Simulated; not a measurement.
# F6Fe2, PBEsol with spin-orbit coupling: a self-consistent calculation at fixed positions

Program: an electronic-structure code (development build), plane waves with its own PAW datasets. The cell is a known structure type with other elements put in, at an estimated volume. It was generated, and needn't be a real material.

## Input

Lengths are in Å, energies in eV and positions fractional. Keys for the starting density, mixing and convergence are left out.

```yaml
crystal:
  lattice:
    - [2.211547, -1.582147, -3.999807]
    - [0.0, 2.719207, -3.999807]
    - [3.077194, 1.582147, 3.999807]
  atoms:
    - { symbol: F, position: [0.917, 0.583, 0.75] }
    - { symbol: F, position: [0.25, 0.917, 0.75] }
    - { symbol: F, position: [0.583, 0.25, 0.75] }
    - { symbol: F, position: [0.083, 0.417, 0.25] }
    - { symbol: F, position: [0.75, 0.083, 0.25] }
    - { symbol: F, position: [0.417, 0.75, 0.25] }
    - { symbol: Fe, position: [0.0, 0.0, 0.0], spin: 4, spin_axis: [0.58184, 0.29915, 0.75629] }
    - { symbol: Fe, position: [0.5, 0.5, 0.5], spin: -4, spin_axis: [0.58184, 0.29915, 0.75629] }
kpoints:
  mp_grid: { grid: [5, 5, 4], shift: [0.0, 0.0, 0.0] }
magnetization:
  noncollinear: true
  spin_orbit: true
scf:
  occupations: { method: fermi_dirac }
hamiltonian:
  pseudopotentials: { kind: paw_fr }
  xc: pbesol
basis:
  ecutwfc: 420
```

## Result

- Free energy: -13700.8124 eV per cell, -1712.6015 eV per atom (its zero depends on the PAW datasets)
- Energy extrapolated to zero smearing: -13700.8119 eV per cell
- Valence electrons: 74
- k-points at the start of the run: 51
- Spin: spinor wavefunctions
- Total spin moment of the cell: about (0.0, 0.1, 0.0) μB

Electrons near each atom are the smooth valence density's integral over a sphere (radii in Å: F 0.96, Fe 1.40). The spheres may overlap, only waves up to 11 Å⁻¹ are summed, and the values aren't ionic charges. The spin moments are the program's own, under a smooth weight round each atom that overlaps its neighbours', so an atom can show some of a neighbour's spin and they needn't add up to the total.

| Atom | Electrons | Spin moment (x, y, z), μB |
|---|---|---|
| F 1 | 6.69 | 0.00, 0.00, 0.00 |
| F 2 | 6.69 | 0.00, 0.00, 0.00 |
| F 3 | 6.69 | 0.00, 0.00, 0.00 |
| F 4 | 6.69 | 0.00, 0.00, 0.00 |
| F 5 | 6.69 | 0.00, 0.00, 0.00 |
| F 6 | 6.69 | 0.00, 0.00, 0.00 |
| Fe 7 | 15.79 | 2.25, 1.19, 2.94 |
| Fe 8 | 15.79 | -2.27, -1.15, -2.94 |

Long-wave Fourier components of the smooth valence density, as its integral over the cell times exp(-iG·r), in electrons:

| h k l | d, Å | Re | Im |
|---|---|---|---|
| 1 0 -1 | 3.557 | 24.0 | 0.00 |
| 0 1 -1 | 3.557 | 24.0 | 0.00 |
| 1 1 0 | 3.557 | 24.0 | 0.00 |
| 1 0 1 | 2.625 | 20.6 | 0.00 |
| 0 1 1 | 2.625 | 20.6 | 0.00 |
| 1 1 -2 | 2.625 | 20.6 | 0.00 |
| 1 -1 0 | 2.418 | 5.32 | 0.00 |
| 2 1 -1 | 2.418 | 5.32 | 0.00 |
| 1 2 -1 | 2.418 | 5.32 | 0.00 |
| 0 0 2 | 2.246 | -8.20 | 0.00 |
| 1 -1 -1 | 2.129 | -22.0 | 0.00 |
| 2 1 -2 | 2.129 | 22.0 | 0.00 |
| 1 -1 1 | 2.129 | 22.0 | 0.00 |
| 2 1 0 | 2.129 | -22.0 | 0.00 |

This state isn't known to be the ground state.
